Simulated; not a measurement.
# Al8Zn2Sr3LaGa2, r2SCAN: a self-consistent calculation at fixed positions

Program: an electronic-structure code (development build), plane waves with its own PAW datasets. The cell is a stack of two films. It was generated, and needn't be a real material.

## Input

Lengths are in Å, energies in eV and positions fractional. Keys for the starting density, mixing and convergence are left out.

```yaml
crystal:
  lattice:
    - [6.311222, 0.151349, 0.064198]
    - [-3.055844, -5.544173, -0.07128]
    - [0.110144, 0.080543, 10.864074]
  atoms:
    - { symbol: Al, position: [0.906117, 0.147699, 0.292252] }
    - { symbol: Al, position: [0.890171, 0.651251, 0.25333] }
    - { symbol: Al, position: [0.201322, 0.830159, 0.050561] }
    - { symbol: Al, position: [0.71949, 0.833628, 0.08899] }
    - { symbol: Al, position: [0.389809, 0.490807, 0.27143] }
    - { symbol: Al, position: [0.08533, 0.324118, 0.058167] }
    - { symbol: Al, position: [0.556604, 0.28144, 0.096395] }
    - { symbol: Al, position: [0.351182, 0.973048, 0.319433] }
    - { symbol: Zn, position: [0.126685, 0.044471, 0.178992] }
    - { symbol: Zn, position: [0.132545, 0.576864, 0.379647] }
    - { symbol: Sr, position: [0.454646, 0.876379, 0.81025] }
    - { symbol: Sr, position: [0.942579, 0.891597, 0.833911] }
    - { symbol: Sr, position: [0.931971, 0.373399, 0.829029] }
    - { symbol: La, position: [0.439711, 0.355537, 0.589861] }
    - { symbol: Ga, position: [0.118677, 0.69491, 0.599853] }
    - { symbol: Ga, position: [0.761904, 0.037816, 0.583893] }
kpoints:
  mp_grid: { grid: [4, 4, 2], shift: [0.0, 0.5, 0.5] }
magnetization:
  spin_polarized: false
scf:
  occupations: { method: fermi_dirac }
  lower_state_search: "off"
hamiltonian:
  pseudopotentials: { kind: paw }
  xc: r2scan
basis:
  ecutwfc: 500
```

## Result

- Free energy: -35477.0155 eV per cell, -2217.3135 eV per atom (its zero depends on the PAW datasets)
- Energy extrapolated to zero smearing: -35476.8419 eV per cell
- Valence electrons: 115
- k-points at the start of the run: 16
- Spin: not polarised

Electrons near each atom are the smooth valence density's integral over a sphere (radii in Å: Al 1.40, Zn 1.40, Sr 1.40, La 1.40, Ga 1.40). The spheres may overlap, only waves up to 11 Å⁻¹ are summed, and the values aren't ionic charges.

| Atom | Electrons |
|---|---|
| Al 1 | 2.19 |
| Al 2 | 2.26 |
| Al 3 | 2.34 |
| Al 4 | 2.05 |
| Al 5 | 2.16 |
| Al 6 | 2.12 |
| Al 7 | 1.96 |
| Al 8 | 2.14 |
| Zn 9 | 12.41 |
| Zn 10 | 11.79 |
| Sr 11 | 8.26 |
| Sr 12 | 8.24 |
| Sr 13 | 8.27 |
| La 14 | 8.07 |
| Ga 15 | 11.91 |
| Ga 16 | 11.76 |

Long-wave Fourier components of the smooth valence density, as its integral over the cell times exp(-iG·r), in electrons:

| h k l | d, Å | Re | Im |
|---|---|---|---|
| 0 0 1 | 10.861 | -13.2 | 10.3 |
| 1 -1 0 | 5.480 | -12.5 | 4.20 |
| 0 1 0 | 5.469 | 9.93 | 8.77 |
| 1 0 0 | 5.454 | 24.0 | -11.8 |
| 0 0 2 | 5.431 | -8.77 | -10.2 |
| 1 -1 1 | 4.942 | 7.04 | -17.2 |
| 0 1 -1 | 4.913 | 15.6 | -7.76 |
| 1 0 1 | 4.895 | -13.8 | -1.57 |
| 0 1 1 | 4.857 | 5.19 | -1.30 |
| 1 0 -1 | 4.854 | 15.0 | 7.52 |
| 1 -1 -1 | 4.844 | 19.9 | 5.44 |
| 1 -1 2 | 3.906 | -11.5 | -10.3 |
| 0 1 -2 | 3.881 | -0.38 | 13.1 |
| 1 0 2 | 3.869 | -4.37 | 7.67 |

This state isn't known to be the ground state.
